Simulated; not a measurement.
# Cl2Tl2Ru2, a composed functional: a self-consistent calculation at fixed positions

Program: an electronic-structure code (development build), plane waves with its own PAW datasets. The cell is a known structure type with other elements put in, at an estimated volume. It was generated, and needn't be a real material.

## Input

Lengths are in Å, energies in eV and positions fractional. Keys for the starting density, mixing and convergence are left out.

```yaml
crystal:
  lattice:
    - [4.42584113, 0.0, 0.0]
    - [0.0, 3.66253202, 0.0]
    - [0.0, 0.0, 8.77186557]
  atoms:
    - { symbol: Cl, position: [0.0, 0.0, 0.33] }
    - { symbol: Cl, position: [0.5, 0.5, 0.67] }
    - { symbol: Tl, position: [0.0, 0.0, 0.95] }
    - { symbol: Tl, position: [0.5, 0.5, 0.05] }
    - { symbol: Ru, position: [0.0, 0.5, 0.1], spin: 2.0 }
    - { symbol: Ru, position: [0.5, 0.0, 0.9], spin: 2.0 }
kpoints:
  mp_grid: { grid: [2, 3, 1], shift: [0, 0, 0] }
magnetization:
  spin_polarized: true
scf:
  occupations: { method: fermi_dirac, width: 0.0338 }
hamiltonian:
  pseudopotentials: { kind: paw }
  xc:
    exchange: pbe
    correlation: pbe
    exx: { coeff: 0.477, omega: 0.288 }
basis:
  ecutwfc: 420
```

## Result

The hybrid ran on the mesh above. Its free energy and density were then corrected to a 4×5×2 mesh, by adding the change that a PBE run showed between the two meshes.

- Free energy: -36815.7889 eV per cell, -6135.9648 eV per atom (its zero depends on the PAW datasets)
- Valence electrons: 72
- Spin: collinear, with every site's spin moment under 0.01 μB

Electrons near each atom are the smooth valence density's integral over a sphere (radii in Å: Cl 1.28, Tl 1.40, Ru 1.40). The spheres may overlap, only waves up to 11 Å⁻¹ are summed, and the values aren't ionic charges.

| Atom | Electrons |
|---|---|
| Cl 1 | 6.12 |
| Cl 2 | 6.12 |
| Tl 3 | 12.53 |
| Tl 4 | 12.53 |
| Ru 5 | 16.19 |
| Ru 6 | 16.19 |

Long-wave Fourier components of the smooth valence density, as its integral over the cell times exp(-iG·r), in electrons:

| h k l | d, Å | Re | Im |
|---|---|---|---|
| 0 0 1 | 8.772 | 40.5 | 0.00 |
| 0 0 2 | 4.386 | 17.8 | 0.00 |
| 1 0 1 | 3.951 | 0.00 | -16.7 |
| 1 0 -1 | 3.951 | 0.00 | 16.7 |
| 0 1 1 | 3.380 | 0.00 | 10.1 |
| 0 1 -1 | 3.380 | 0.00 | -10.1 |
| 1 0 2 | 3.115 | 0.00 | -4.60 |
| 1 0 -2 | 3.115 | 0.00 | 4.60 |
| 0 0 3 | 2.924 | 9.27 | 0.00 |
| 1 1 0 | 2.822 | 0.69 | 0.00 |
| 1 -1 0 | 2.822 | 0.69 | 0.00 |
| 0 1 2 | 2.811 | 0.00 | 30.3 |
| 0 1 -2 | 2.811 | 0.00 | -30.3 |
| 1 1 1 | 2.686 | -5.45 | 0.00 |

This state isn't known to be the ground state.
